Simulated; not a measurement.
# Cu2Bi4O8, a composed functional: a self-consistent calculation at fixed positions

Program: an electronic-structure code (development build), plane waves with its own PAW datasets. The cell matches entry 2002233 of the Crystallography Open Database, at 0.990 times its volume per atom.

## Input

Lengths are in Å, energies in eV and positions fractional. Keys for the starting density, mixing and convergence are left out.

```yaml
crystal:
  lattice:
    - [-4.22765638, 4.22765638, 2.89667215]
    - [4.22765638, -4.22765638, 2.89667215]
    - [4.22765638, 4.22765638, -2.89667215]
  atoms:
    - { symbol: Cu, position: [0.1763, 0.1763, 0.0] }
    - { symbol: Cu, position: [0.671, 0.671, 0.0] }
    - { symbol: Bi, position: [0.3316, 0.1683, 0.4999] }
    - { symbol: Bi, position: [0.1683, 0.6684, 0.8367] }
    - { symbol: Bi, position: [0.6684, 0.8317, 0.5001] }
    - { symbol: Bi, position: [0.8317, 0.3316, 0.1633] }
    - { symbol: O, position: [0.857, 0.752, 0.301] }
    - { symbol: O, position: [0.752, 0.451, 0.895] }
    - { symbol: O, position: [0.451, 0.556, 0.699] }
    - { symbol: O, position: [0.556, 0.857, 0.105] }
    - { symbol: O, position: [0.262, 0.363, 0.303] }
    - { symbol: O, position: [0.363, 0.06, 0.101] }
    - { symbol: O, position: [0.06, 0.959, 0.697] }
    - { symbol: O, position: [0.959, 0.262, 0.899] }
kpoints:
  mp_grid: { grid: [4, 4, 3], shift: [0.5, 0.5, 0.5] }
magnetization:
  spin_polarized: false
scf:
  occupations: { method: fermi_dirac }
  lower_state_search: "off"
hamiltonian:
  pseudopotentials: { kind: paw }
  xc: { exchange: { b88: 0.47, rpbe: 0.53 }, correlation: pbe }
basis:
  ecutwfc: 420
```

## Result

- Free energy: -67510.4522 eV per cell, -4822.1752 eV per atom (its zero depends on the PAW datasets)
- Energy extrapolated to zero smearing: -67510.3880 eV per cell
- Valence electrons: 146
- k-points at the start of the run: 24
- Spin: not polarised

Electrons near each atom are the smooth valence density's integral over a sphere (radii in Å: Cu 1.40, Bi 1.40, O 0.95). The spheres may overlap, only waves up to 11 Å⁻¹ are summed, and the values aren't ionic charges.

| Atom | Electrons |
|---|---|
| Cu 1 | 19.36 |
| Cu 2 | 19.38 |
| Bi 3 | 12.75 |
| Bi 4 | 12.75 |
| Bi 5 | 12.75 |
| Bi 6 | 12.75 |
| O 7 | 5.66 |
| O 8 | 5.66 |
| O 9 | 5.66 |
| O 10 | 5.66 |
| O 11 | 5.66 |
| O 12 | 5.66 |
| O 13 | 5.66 |
| O 14 | 5.66 |

Long-wave Fourier components of the smooth valence density, as the integral over the cell of the density times exp(-iG·r), in electrons:

| h k l | d, Å | Re | Im |
|---|---|---|---|
| 1 -1 0 | 5.979 | 34.0 | 0.00 |
| 0 0 1 | 5.979 | 34.0 | 0.00 |
| 0 1 0 | 4.779 | -0.96 | -0.51 |
| 0 1 -1 | 4.779 | -0.96 | -0.51 |
| 1 0 0 | 4.779 | -0.96 | -0.51 |
| 1 0 -1 | 4.779 | -0.96 | -0.51 |
| 1 -1 -1 | 4.228 | 0.50 | 0.00 |
| 1 -1 1 | 4.228 | 0.50 | 0.00 |
| 0 1 1 | 3.167 | -19.0 | -9.20 |
| 1 -2 0 | 3.167 | 18.6 | -8.91 |
| 2 -1 -1 | 3.167 | 18.6 | 8.91 |
| 0 1 -2 | 3.167 | 18.6 | 8.91 |
| 1 0 1 | 3.167 | 18.6 | 8.91 |
| 1 0 -2 | 3.167 | -19.0 | -9.20 |

This state isn't known to be the ground state.
